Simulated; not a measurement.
# O6Si2Mg2, r2SCAN: a self-consistent calculation at fixed positions

Program: an electronic-structure code (development build), plane waves with its own PAW datasets. The cell matches entry 1528946 of the Crystallography Open Database, at 0.961 times its volume per atom.

## Input

Lengths are in Å, energies in eV and positions fractional. Keys for the starting density, mixing and convergence are left out.

```yaml
crystal:
  lattice:
    - [1.21455721, 3.97271699, 0.0]
    - [1.21455721, -3.97271699, 0.0]
    - [0.0, 0.0, -6.02641385]
  atoms:
    - { symbol: O, position: [0.073, 0.927, 0.75] }
    - { symbol: O, position: [0.927, 0.073, 0.25] }
    - { symbol: Si, position: [0.0, 0.0, 0.0] }
    - { symbol: Si, position: [0.0, 0.0, 0.5] }
    - { symbol: O, position: [0.363, 0.637, 0.559] }
    - { symbol: O, position: [0.637, 0.363, 0.059] }
    - { symbol: O, position: [0.637, 0.363, 0.441] }
    - { symbol: O, position: [0.363, 0.637, 0.941] }
    - { symbol: Mg, position: [0.253, 0.747, 0.25] }
    - { symbol: Mg, position: [0.747, 0.253, 0.75] }
kpoints:
  mp_grid: { grid: [8, 8, 3], shift: [0.5, 0.5, 0.5] }
magnetization:
  spin_polarized: false
scf:
  occupations: { method: fermi_dirac }
  lower_state_search: "off"
hamiltonian:
  pseudopotentials: { kind: paw }
  xc: r2scan
basis:
  ecutwfc: 500
```

## Result

- Free energy: -8546.8041 eV per cell, -854.6804 eV per atom (its zero depends on the PAW datasets)
- Energy extrapolated to zero smearing: -8546.8041 eV per cell
- Valence electrons: 64
- k-points at the start of the run: 40
- Spin: not polarised

Electrons near each atom are the smooth valence density's integral over a sphere (radii in Å: O 0.95, Si 1.40, Mg 1.40). The spheres may overlap, only waves up to 11 Å⁻¹ are summed, and the values aren't ionic charges.

| Atom | Electrons |
|---|---|
| O 1 | 6.35 |
| O 2 | 6.35 |
| Si 3 | 9.63 |
| Si 4 | 9.63 |
| O 5 | 6.28 |
| O 6 | 6.28 |
| O 7 | 6.28 |
| O 8 | 6.28 |
| Mg 9 | 11.96 |
| Mg 10 | 11.96 |

Long-wave Fourier components of the smooth valence density, as its integral over the cell times exp(-iG·r), in electrons:

| h k l | d, Å | Re | Im |
|---|---|---|---|
| 1 -1 0 | 3.973 | -9.21 | 0.00 |
| 1 -1 1 | 3.317 | 1.38 | 0.00 |
| 1 -1 -1 | 3.317 | -1.38 | 0.00 |
| 0 0 2 | 3.013 | -8.06 | 0.00 |
| 1 -1 2 | 2.401 | 7.27 | 0.00 |
| 1 -1 -2 | 2.401 | 7.27 | 0.00 |
| 1 0 0 | 2.323 | -2.65 | 0.00 |
| 0 1 0 | 2.323 | -2.65 | 0.00 |
| 1 0 1 | 2.167 | -5.12 | 0.00 |
| 1 0 -1 | 2.167 | 5.12 | 0.00 |
| 0 1 1 | 2.167 | 5.12 | 0.00 |
| 0 1 -1 | 2.167 | -5.12 | 0.00 |
| 2 -2 0 | 1.986 | -2.07 | 0.00 |
| 2 -2 1 | 1.887 | 6.09 | 0.00 |

This state isn't known to be the ground state.
